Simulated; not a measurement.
# OsAl, PBE with spin-orbit coupling: a self-consistent calculation at fixed positions

Program: an electronic-structure code (development build), plane waves with its own PAW datasets. The cell is a known structure type with other elements put in, at an estimated volume. It was generated, and needn't be a real material.

## Input

Lengths are in Å, energies in eV and positions fractional. Keys for the starting density, mixing and convergence are left out.

```yaml
crystal:
  lattice:
    - [3.05294, 0.0, 0.0]
    - [0.0, 3.05294, 0.0]
    - [0.0, 0.0, 3.05294]
  atoms:
    - { symbol: Os, position: [0.5, 0.5, 0.5] }
    - { symbol: Al, position: [0.0, 0.0, 0.0] }
kpoints:
  mp_grid: { grid: [6, 6, 6], shift: [0.0, 0.0, 0.0] }
magnetization:
  noncollinear: true
  spin_orbit: true
scf:
  occupations: { method: fermi_dirac }
hamiltonian:
  pseudopotentials: { kind: paw_fr }
  xc: pbe
basis:
  ecutwfc: 420
```

## Result

- Free energy: -11952.0752 eV per cell, -5976.0376 eV per atom (its zero depends on the PAW datasets)
- Energy extrapolated to zero smearing: -11952.0517 eV per cell
- Valence electrons: 19
- k-points at the start of the run: 20
- Spin: spinor wavefunctions, with every site's spin moment under 0.01 μB

Electrons near each atom are the smooth valence density's integral over a sphere (radii in Å: Os 1.40, Al 1.40). The spheres may overlap, only waves up to 11 Å⁻¹ are summed, and the values aren't ionic charges.

| Atom | Electrons |
|---|---|
| Os 1 | 14.95 |
| Al 2 | 2.62 |

Long-wave Fourier components of the smooth valence density, as its integral over the cell times exp(-iG·r), in electrons:

| h k l | d, Å | Re | Im |
|---|---|---|---|
| 0 0 1 | 3.053 | -8.69 | 0.00 |
| 0 1 0 | 3.053 | -8.69 | 0.00 |
| 1 0 0 | 3.053 | -8.69 | 0.00 |
| 0 1 1 | 2.159 | 5.72 | 0.00 |
| 0 1 -1 | 2.159 | 5.72 | 0.00 |
| 1 0 1 | 2.159 | 5.72 | 0.00 |
| 1 0 -1 | 2.159 | 5.72 | 0.00 |
| 1 1 0 | 2.159 | 5.72 | 0.00 |
| 1 -1 0 | 2.159 | 5.72 | 0.00 |
| 1 1 1 | 1.763 | -4.09 | 0.00 |
| 1 1 -1 | 1.763 | -4.09 | 0.00 |
| 1 -1 1 | 1.763 | -4.09 | 0.00 |
| 1 -1 -1 | 1.763 | -4.09 | 0.00 |
| 0 0 2 | 1.526 | 2.55 | 0.00 |

This state isn't known to be the ground state.
